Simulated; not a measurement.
# As2Ni2Ca, PBE with spin-orbit coupling: a self-consistent calculation at fixed positions

Program: an electronic-structure code (development build), plane waves with its own PAW datasets. The cell is a known structure type with other elements put in, then strained and with its atoms displaced. It was generated, and needn't be a real material.

## Input

Lengths are in Å, energies in eV and positions fractional. Keys for the starting density, mixing and convergence are left out.

```yaml
crystal:
  lattice:
    - [0.03789, 3.836787, 0.140181]
    - [3.957451, 0.03789, 0.141359]
    - [1.827721, 1.768804, -4.671301]
  atoms:
    - { symbol: As, position: [0.381059, 0.368478, 0.249342] }
    - { symbol: As, position: [0.576106, 0.595345, 0.784154] }
    - { symbol: Ni, position: [0.702207, 0.209634, 0.572495], spin: 2, spin_axis: [0.34363, 0.33255, -0.87825] }
    - { symbol: Ni, position: [0.265709, 0.781027, 0.540696], spin: 2, spin_axis: [0.34363, 0.33255, -0.87825] }
    - { symbol: Ca, position: [0.997553, 0.985659, 0.046773] }
kpoints:
  mp_grid: { grid: [5, 5, 4], shift: [0.5, 0.0, 0.0] }
magnetization:
  noncollinear: true
  spin_orbit: true
scf:
  occupations: { method: fermi_dirac }
hamiltonian:
  pseudopotentials: { kind: paw_fr }
  xc: pbe
basis:
  ecutwfc: 420
```

## Result

- Free energy: -23210.8221 eV per cell, -4642.1644 eV per atom (its zero depends on the PAW datasets)
- Energy extrapolated to zero smearing: -23210.7874 eV per cell
- Valence electrons: 76
- k-points at the start of the run: 100
- Spin: spinor wavefunctions, with every site's spin moment under 0.01 μB

Electrons near each atom are the smooth valence density's integral over a sphere (radii in Å: As 1.40, Ni 1.38, Ca 1.40). The spheres may overlap, only waves up to 11 Å⁻¹ are summed, and the values aren't ionic charges.

| Atom | Electrons |
|---|---|
| As 1 | 14.61 |
| As 2 | 15.17 |
| Ni 3 | 18.17 |
| Ni 4 | 18.33 |
| Ca 5 | 8.70 |

Long-wave Fourier components of the smooth valence density, as its integral over the cell times exp(-iG·r), in electrons:

| h k l | d, Å | Re | Im |
|---|---|---|---|
| 0 0 1 | 4.794 | -19.8 | 8.59 |
| 0 1 0 | 3.745 | -3.83 | -1.18 |
| 1 0 0 | 3.646 | -17.6 | -2.99 |
| 0 1 1 | 3.565 | -13.4 | -0.26 |
| 1 0 1 | 3.473 | -5.57 | -2.90 |
| 1 1 1 | 2.771 | -0.39 | 7.33 |
| 1 -1 0 | 2.728 | -2.09 | -1.85 |
| 0 1 -1 | 2.574 | 7.11 | 1.02 |
| 1 0 -1 | 2.543 | 19.6 | 6.78 |
| 1 1 0 | 2.510 | 31.3 | 4.46 |
| 0 1 2 | 2.404 | 14.5 | -3.48 |
| 0 0 2 | 2.397 | 5.18 | -14.4 |
| 1 -1 -1 | 2.373 | 29.5 | 11.3 |
| 1 0 2 | 2.373 | 15.0 | -3.24 |

This state isn't known to be the ground state.
